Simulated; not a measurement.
# Na4Be4H12, r2SCAN: a self-consistent calculation at fixed positions

Program: an electronic-structure code (development build), plane waves with its own PAW datasets. The cell is a stack of two films. It was generated, and needn't be a real material.

## Input

Lengths are in Å, energies in eV and positions fractional. Keys for the starting density, mixing and convergence are left out.

```yaml
crystal:
  lattice:
    - [3.268656, -0.021358, 0.040749]
    - [0.021358, -3.224518, -0.015003]
    - [0.168173, 0.061917, 13.304255]
  atoms:
    - { symbol: Na, position: [0.717954, 0.965671, 0.072479] }
    - { symbol: Na, position: [0.744087, 0.959564, 0.315993] }
    - { symbol: Na, position: [0.708756, 0.040226, 0.55582] }
    - { symbol: Be, position: [0.274001, 0.439948, 0.181369] }
    - { symbol: Be, position: [0.224836, 0.514429, 0.428328] }
    - { symbol: Be, position: [0.199527, 0.479212, 0.672929] }
    - { symbol: H, position: [0.710339, 0.486157, 0.162314] }
    - { symbol: H, position: [0.701029, 0.465903, 0.42946] }
    - { symbol: H, position: [0.707835, 0.526369, 0.663716] }
    - { symbol: H, position: [0.238187, 0.492936, 0.051812] }
    - { symbol: H, position: [0.234041, 0.499884, 0.297783] }
    - { symbol: H, position: [0.159832, 0.499606, 0.551788] }
    - { symbol: H, position: [0.21693, 0.936231, 0.167821] }
    - { symbol: H, position: [0.214878, 0.009001, 0.431352] }
    - { symbol: H, position: [0.217745, 0.938903, 0.670896] }
    - { symbol: Na, position: [0.174191, 0.782863, 0.814515] }
    - { symbol: Be, position: [0.742001, 0.296749, 0.933311] }
    - { symbol: H, position: [0.718551, 0.736633, 0.936321] }
    - { symbol: H, position: [0.720787, 0.291983, 0.819227] }
    - { symbol: H, position: [0.251972, 0.228794, 0.935154] }
kpoints:
  mp_grid: { grid: [6, 6, 2], shift: [0.0, 0.0, 0.0] }
magnetization:
  spin_polarized: false
scf:
  occupations: { method: cold, width: 0.1614 }
  lower_state_search: "off"
hamiltonian:
  pseudopotentials: { kind: paw }
  xc: r2scan
basis:
  ecutwfc: 500
```

## Result

- Free energy: -6516.4730 eV per cell, -325.8236 eV per atom (its zero depends on the PAW datasets)
- Energy extrapolated to zero smearing: -6516.4730 eV per cell
- Valence electrons: 56
- k-points at the start of the run: 40
- Spin: not polarised

Electrons near each atom are the smooth valence density's integral over a sphere (radii in Å: Na 1.40, Be 1.31, H 0.66). The spheres may overlap, only waves up to 11 Å⁻¹ are summed, and the values aren't ionic charges.

| Atom | Electrons |
|---|---|
| Na 1 | 8.73 |
| Na 2 | 8.48 |
| Na 3 | 8.54 |
| Be 4 | 2.31 |
| Be 5 | 2.19 |
| Be 6 | 2.11 |
| H 7 | 0.75 |
| H 8 | 0.73 |
| H 9 | 0.72 |
| H 10 | 0.67 |
| H 11 | 0.72 |
| H 12 | 0.73 |
| H 13 | 0.73 |
| H 14 | 0.74 |
| H 15 | 0.74 |
| Na 16 | 8.59 |
| Be 17 | 2.24 |
| H 18 | 0.76 |
| H 19 | 0.71 |
| H 20 | 0.71 |

Long-wave Fourier components of the smooth valence density, as its integral over the cell times exp(-iG·r), in electrons:

| h k l | d, Å | Re | Im |
|---|---|---|---|
| 0 0 1 | 13.301 | -0.27 | -1.04 |
| 0 0 2 | 6.650 | 1.00 | -0.26 |
| 0 0 3 | 4.434 | -2.20 | -0.65 |
| 0 0 4 | 3.325 | -3.81 | -21.9 |
| 1 0 0 | 3.268 | -0.02 | 11.4 |
| 0 1 0 | 3.224 | 16.7 | 7.02 |
| 1 0 1 | 3.192 | 11.3 | -0.60 |
| 1 0 -1 | 3.155 | -9.29 | -7.06 |
| 0 1 -1 | 3.140 | 0.96 | 8.56 |
| 0 1 1 | 3.127 | -4.52 | -0.55 |
| 1 0 2 | 2.962 | 3.16 | 11.8 |
| 0 1 -2 | 2.912 | 7.67 | -3.26 |
| 1 0 -2 | 2.904 | -10.6 | 4.21 |
| 0 1 2 | 2.890 | -1.27 | -8.67 |

This state isn't known to be the ground state.
